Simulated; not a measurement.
# O6Yb2Ni, r2SCAN: a self-consistent calculation at fixed positions

Program: an electronic-structure code (development build), plane waves with its own PAW datasets. The cell is a known structure type with other elements put in, at an estimated volume. It was generated, and needn't be a real material.

## Input

Lengths are in Å, energies in eV and positions fractional. Keys for the starting density, mixing and convergence are left out.

```yaml
crystal:
  lattice:
    - [0.0, 3.88533529, 0.0]
    - [3.88533529, 0.0, 0.0]
    - [1.94266714, 1.94266714, -7.59678515]
  atoms:
    - { symbol: O, position: [0.31, 0.31, 0.88] }
    - { symbol: O, position: [0.69, 0.19, 0.12] }
    - { symbol: O, position: [0.81, 0.81, 0.88] }
    - { symbol: O, position: [0.19, 0.69, 0.12] }
    - { symbol: O, position: [0.75, 0.25, 0.5] }
    - { symbol: O, position: [0.25, 0.75, 0.5] }
    - { symbol: Yb, position: [0.174, 0.174, 0.652] }
    - { symbol: Yb, position: [0.826, 0.826, 0.348] }
    - { symbol: Ni, position: [0.5, 0.5, 0.0] }
kpoints:
  mp_grid: { grid: [5, 5, 3], shift: [0.5, 0.5, 0.0] }
magnetization:
  spin_polarized: false
scf:
  occupations: { method: fermi_dirac }
  lower_state_search: standard
hamiltonian:
  pseudopotentials: { kind: paw }
  xc: r2scan
basis:
  ecutwfc: 500
```

## Result

- Free energy: -36867.8823 eV per cell, -4096.4314 eV per atom (its zero depends on the PAW datasets)
- Energy extrapolated to zero smearing: -36867.6744 eV per cell
- Valence electrons: 102
- k-points at the start of the run: 24
- Spin: not polarised

Electrons near each atom are the smooth valence density's integral over a sphere (radii in Å: O 0.95, Yb 1.40, Ni 1.38). The spheres may overlap, only waves up to 11 Å⁻¹ are summed, and the values aren't ionic charges.

| Atom | Electrons |
|---|---|
| O 1 | 5.66 |
| O 2 | 5.66 |
| O 3 | 5.66 |
| O 4 | 5.66 |
| O 5 | 5.72 |
| O 6 | 5.72 |
| Yb 7 | 22.13 |
| Yb 8 | 22.13 |
| Ni 9 | 20.51 |

Long-wave Fourier components of the smooth valence density, as its integral over the cell times exp(-iG·r), in electrons:

| h k l | d, Å | Re | Im |
|---|---|---|---|
| 0 0 1 | 7.597 | -3.48 | 0.00 |
| 0 0 2 | 3.798 | 14.0 | 0.00 |
| 0 1 0 | 3.764 | 2.32 | 0.00 |
| 1 0 0 | 3.764 | 2.32 | 0.00 |
| 0 1 1 | 3.764 | 2.32 | 0.00 |
| 1 0 1 | 3.764 | 2.32 | 0.00 |
| 0 1 -1 | 3.083 | -46.3 | 0.00 |
| 1 0 -1 | 3.083 | -46.3 | 0.00 |
| 0 1 2 | 3.083 | -46.3 | 0.00 |
| 1 0 2 | 3.083 | -46.3 | 0.00 |
| 1 1 1 | 2.747 | 35.0 | 0.00 |
| 1 -1 0 | 2.747 | 35.0 | 0.00 |
| 1 1 0 | 2.584 | 3.29 | 11.0 |
| 1 1 2 | 2.584 | 3.29 | -11.0 |

This state isn't known to be the ground state.
